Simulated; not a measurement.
# Ni2Ho2, PBE: a self-consistent calculation at fixed positions

Program: an electronic-structure code (development build), plane waves with its own PAW datasets. The cell is a known structure type with other elements put in, then strained and with its atoms displaced. It was generated, and needn't be a real material.

## Input

Lengths are in Å, energies in eV and positions fractional. Keys for the starting density, mixing and convergence are left out.

```yaml
crystal:
  lattice:
    - [3.805316, -0.018367, 0.033869]
    - [1.927859, -5.101097, -0.070725]
    - [-0.03817, -0.072002, -4.177265]
  atoms:
    - { symbol: Ni, position: [0.415502, 0.138751, 0.745272] }
    - { symbol: Ni, position: [0.575295, 0.846208, 0.232749] }
    - { symbol: Ho, position: [0.123722, 0.730636, 0.760534] }
    - { symbol: Ho, position: [0.874725, 0.261152, 0.241057] }
kpoints:
  mp_grid: { grid: [5, 4, 4], shift: [0.5, 0.5, 0.0] }
magnetization:
  spin_polarized: false
scf:
  occupations: { method: methfessel_paxton, width: 0.1169 }
  lower_state_search: "off"
hamiltonian:
  pseudopotentials: { kind: paw }
  xc: pbe
basis:
  ecutwfc: 420
```

## Result

- Free energy: -34313.6658 eV per cell, -8578.4165 eV per atom (its zero depends on the PAW datasets)
- Energy extrapolated to zero smearing: -34313.6346 eV per cell
- Valence electrons: 78
- k-points at the start of the run: 40
- Spin: not polarised

Electrons near each atom are the smooth valence density's integral over a sphere (radii in Å: Ni 1.38, Ho 1.40). The spheres may overlap, only waves up to 11 Å⁻¹ are summed, and the values aren't ionic charges.

| Atom | Electrons |
|---|---|
| Ni 1 | 17.62 |
| Ni 2 | 17.62 |
| Ho 3 | 19.01 |
| Ho 4 | 19.00 |

Long-wave Fourier components of the smooth valence density, as its integral over the cell times exp(-iG·r), in electrons:

| h k l | d, Å | Re | Im |
|---|---|---|---|
| 0 1 0 | 5.089 | 16.3 | 0.85 |
| 0 0 1 | 4.175 | 3.21 | 0.08 |
| 1 1 0 | 3.576 | -7.68 | -1.46 |
| 1 0 0 | 3.552 | -4.35 | -0.64 |
| 0 1 1 | 3.284 | -5.64 | 2.11 |
| 0 1 -1 | 3.175 | 6.27 | 1.33 |
| 1 0 -1 | 2.745 | -30.2 | 0.37 |
| 1 1 -1 | 2.723 | 30.1 | 0.80 |
| 1 1 1 | 2.709 | -29.8 | -2.13 |
| 1 0 1 | 2.667 | 30.0 | 1.12 |
| 1 2 0 | 2.545 | -25.6 | -1.84 |
| 0 2 0 | 2.545 | -30.1 | -1.84 |
| 1 -1 0 | 2.519 | -22.0 | 0.45 |
| 0 2 1 | 2.207 | 23.9 | 3.64 |

This state isn't known to be the ground state.
